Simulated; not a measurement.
# Cl2KAu, r2SCAN: a self-consistent calculation at fixed positions

Program: an electronic-structure code (development build), plane waves with its own PAW datasets. The cell is a known structure type with other elements put in, then strained and with its atoms displaced. It was generated, and needn't be a real material.

## Input

Lengths are in Å, energies in eV and positions fractional. Keys for the starting density, mixing and convergence are left out.

```yaml
crystal:
  lattice:
    - [3.996197, -0.011855, -8.9e-05]
    - [-0.019341, 6.55957, 0.002709]
    - [-7.5e-05, 0.001392, 3.356762]
  atoms:
    - { symbol: Cl, position: [0.996913, 0.26631, 0.529225] }
    - { symbol: Cl, position: [0.96351, 0.736862, 0.539381] }
    - { symbol: K, position: [0.469157, 0.487742, 0.990782] }
    - { symbol: Au, position: [0.002183, 0.004019, 0.98993] }
kpoints:
  mp_grid: { grid: [5, 3, 5], shift: [0.0, 0.0, 0.0] }
magnetization:
  spin_polarized: false
scf:
  occupations: { method: fermi_dirac, width: 0.0127 }
  lower_state_search: "off"
hamiltonian:
  pseudopotentials: { kind: paw }
  xc: r2scan
basis:
  ecutwfc: 500
```

## Result

- Free energy: -16876.1467 eV per cell, -4219.0367 eV per atom (its zero depends on the PAW datasets)
- Energy extrapolated to zero smearing: -16876.1467 eV per cell
- Valence electrons: 42
- k-points at the start of the run: 38
- Spin: not polarised

Electrons near each atom are the smooth valence density's integral over a sphere (radii in Å: Cl 1.28, K 1.40, Au 1.40). The spheres may overlap, only waves up to 11 Å⁻¹ are summed, and the values aren't ionic charges.

| Atom | Electrons |
|---|---|
| Cl 1 | 6.44 |
| Cl 2 | 6.40 |
| K 3 | 7.90 |
| Au 4 | 18.00 |

Long-wave Fourier components of the smooth valence density, as its integral over the cell times exp(-iG·r), in electrons:

| h k l | d, Å | Re | Im |
|---|---|---|---|
| 0 1 0 | 6.559 | 8.23 | -1.00 |
| 1 0 0 | 3.996 | 17.6 | -0.22 |
| 1 -1 0 | 3.422 | 18.6 | 0.82 |
| 1 1 0 | 3.404 | 16.7 | 0.80 |
| 0 0 1 | 3.357 | 10.4 | 2.90 |
| 0 2 0 | 3.280 | 10.2 | 0.35 |
| 0 1 1 | 2.989 | 7.21 | -0.34 |
| 0 1 -1 | 2.987 | 7.56 | -0.95 |
| 1 0 -1 | 2.570 | 0.76 | -3.16 |
| 1 0 1 | 2.570 | 0.55 | -0.06 |
| 1 -2 0 | 2.543 | 0.50 | -0.55 |
| 1 2 0 | 2.528 | 0.96 | -2.60 |
| 1 -1 -1 | 2.397 | 13.1 | -0.32 |
| 1 -1 1 | 2.396 | 13.3 | 1.36 |

This state isn't known to be the ground state.
